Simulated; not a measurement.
# BeBr6K2, r2SCAN: a self-consistent calculation at fixed positions

Program: an electronic-structure code (development build), plane waves with its own PAW datasets. The cell is a known structure type with other elements put in, then strained and with its atoms displaced. It was generated, and needn't be a real material.

## Input

Lengths are in Å, energies in eV and positions fractional. Keys for the starting density, mixing and convergence are left out.

```yaml
crystal:
  lattice:
    - [-0.01287, 5.149382, 5.190623]
    - [5.146609, -0.021307, 5.199059]
    - [5.126118, 5.137327, -0.000815]
  atoms:
    - { symbol: Be, position: [0.993841, 0.993903, 0.004046] }
    - { symbol: Br, position: [0.756037, 0.240563, 0.240124] }
    - { symbol: Br, position: [0.24123, 0.756434, 0.235192] }
    - { symbol: Br, position: [0.246895, 0.763394, 0.760657] }
    - { symbol: Br, position: [0.766457, 0.230973, 0.755798] }
    - { symbol: Br, position: [0.237522, 0.236743, 0.758639] }
    - { symbol: Br, position: [0.769754, 0.762993, 0.21945] }
    - { symbol: K, position: [0.263331, 0.242338, 0.246475] }
    - { symbol: K, position: [0.75249, 0.750063, 0.749441] }
kpoints:
  mp_grid: { grid: [3, 3, 3], shift: [0.5, 0.5, 0.0] }
magnetization:
  spin_polarized: false
scf:
  occupations: { method: fermi_dirac }
  lower_state_search: "off"
hamiltonian:
  pseudopotentials: { kind: paw }
  xc: r2scan
basis:
  ecutwfc: 500
```

## Result

- Free energy: -19944.7227 eV per cell, -2216.0803 eV per atom (its zero depends on the PAW datasets)
- Energy extrapolated to zero smearing: -19944.5392 eV per cell
- Valence electrons: 62
- k-points at the start of the run: 14
- Spin: not polarised

Electrons near each atom are the smooth valence density's integral over a sphere (radii in Å: Be 1.31, Br 1.40, K 1.40). The spheres may overlap, only waves up to 11 Å⁻¹ are summed, and the values aren't ionic charges.

| Atom | Electrons |
|---|---|
| Be 1 | 1.57 |
| Br 2 | 6.00 |
| Br 3 | 6.00 |
| Br 4 | 6.00 |
| Br 5 | 6.00 |
| Br 6 | 5.99 |
| Br 7 | 6.04 |
| K 8 | 7.78 |
| K 9 | 7.78 |

Long-wave Fourier components of the smooth valence density, as its integral over the cell times exp(-iG·r), in electrons:

| h k l | d, Å | Re | Im |
|---|---|---|---|
| 0 1 0 | 5.982 | 4.29 | 0.08 |
| 1 0 0 | 5.969 | 3.14 | 0.04 |
| 0 0 1 | 5.950 | 4.26 | 0.07 |
| 1 1 1 | 5.949 | 3.90 | 0.10 |
| 1 1 0 | 5.195 | -2.21 | 0.62 |
| 1 0 1 | 5.154 | -2.26 | 0.85 |
| 0 1 1 | 5.143 | -2.30 | 1.09 |
| 0 1 -1 | 3.662 | 4.85 | 0.54 |
| 1 2 1 | 3.658 | 4.78 | 0.75 |
| 2 1 1 | 3.656 | 4.72 | -1.25 |
| 1 -1 0 | 3.652 | 4.73 | -0.58 |
| 1 0 -1 | 3.652 | 4.81 | -0.33 |
| 1 1 2 | 3.629 | 4.74 | 0.54 |
| 1 2 0 | 3.132 | -0.13 | 0.10 |

This state isn't known to be the ground state.
